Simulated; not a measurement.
# Sb6Cu2Hf4, PBE: a self-consistent calculation at fixed positions

Program: an electronic-structure code (development build), plane waves with its own PAW datasets. The cell is strained, with displaced atoms. It was generated, and needn't be a real material.

## Input

Lengths are in Å, energies in eV and positions fractional. Keys for the starting density, mixing and convergence are left out.

```yaml
crystal:
  lattice:
    - [8.066747, -0.000826, -0.001078]
    - [-0.000413, 4.042669, 0.008086]
    - [-0.001181, 0.017721, 8.844367]
  atoms:
    - { symbol: Sb, position: [0.221804, 0.483402, 0.999896] }
    - { symbol: Sb, position: [0.74915, 0.518428, 0.02778] }
    - { symbol: Cu, position: [0.995647, 0.999607, 0.982086] }
    - { symbol: Cu, position: [0.480435, 0.024762, 0.987987] }
    - { symbol: Hf, position: [0.99152, 0.456449, 0.742688] }
    - { symbol: Hf, position: [0.460309, 0.505718, 0.733435] }
    - { symbol: Hf, position: [0.264304, 0.031364, 0.222532] }
    - { symbol: Hf, position: [0.761728, 0.965824, 0.262405] }
    - { symbol: Sb, position: [0.97937, 0.450048, 0.376922] }
    - { symbol: Sb, position: [0.468231, 0.502246, 0.384657] }
    - { symbol: Sb, position: [0.25141, 0.937627, 0.640828] }
    - { symbol: Sb, position: [0.750505, 0.029413, 0.638117] }
kpoints:
  mp_grid: { grid: [3, 5, 2], shift: [0.5, 0.0, 0.0] }
magnetization:
  spin_polarized: false
scf:
  occupations: { method: fermi_dirac, width: 0.0207 }
  lower_state_search: "off"
hamiltonian:
  pseudopotentials: { kind: paw }
  xc: pbe
basis:
  ecutwfc: 420
```

## Result

- Free energy: -115044.1411 eV per cell, -9587.0118 eV per atom (its zero depends on the PAW datasets)
- Energy extrapolated to zero smearing: -115044.1346 eV per cell
- Valence electrons: 232
- k-points at the start of the run: 16
- Spin: not polarised

Electrons near each atom are the smooth valence density's integral over a sphere (radii in Å: Sb 1.40, Cu 1.40, Hf 1.40). The spheres may overlap, only waves up to 11 Å⁻¹ are summed, and the values aren't ionic charges.

| Atom | Electrons |
|---|---|
| Sb 1 | 13.31 |
| Sb 2 | 13.14 |
| Cu 3 | 18.45 |
| Cu 4 | 18.34 |
| Hf 5 | 23.86 |
| Hf 6 | 23.92 |
| Hf 7 | 23.88 |
| Hf 8 | 23.87 |
| Sb 9 | 13.16 |
| Sb 10 | 13.11 |
| Sb 11 | 13.27 |
| Sb 12 | 13.14 |

Long-wave Fourier components of the smooth valence density, as its integral over the cell times exp(-iG·r), in electrons:

| h k l | d, Å | Re | Im |
|---|---|---|---|
| 0 0 1 | 8.844 | 24.5 | 3.75 |
| 1 0 0 | 8.067 | 2.89 | -7.12 |
| 1 0 -1 | 5.961 | -3.33 | -7.53 |
| 1 0 1 | 5.959 | 10.1 | -5.13 |
| 0 0 2 | 4.422 | -29.9 | -7.59 |
| 0 1 0 | 4.043 | 9.91 | -7.85 |
| 2 0 0 | 4.033 | 7.49 | 26.8 |
| 1 0 -2 | 3.878 | 6.15 | -3.58 |
| 1 0 2 | 3.877 | -6.11 | 5.48 |
| 0 1 1 | 3.682 | 19.3 | -44.4 |
| 0 1 -1 | 3.671 | 16.2 | 39.9 |
| 2 0 -1 | 3.670 | 6.56 | -54.6 |
| 2 0 1 | 3.669 | 4.32 | 45.1 |
| 1 -1 0 | 3.615 | 2.49 | 9.86 |

This state isn't known to be the ground state.
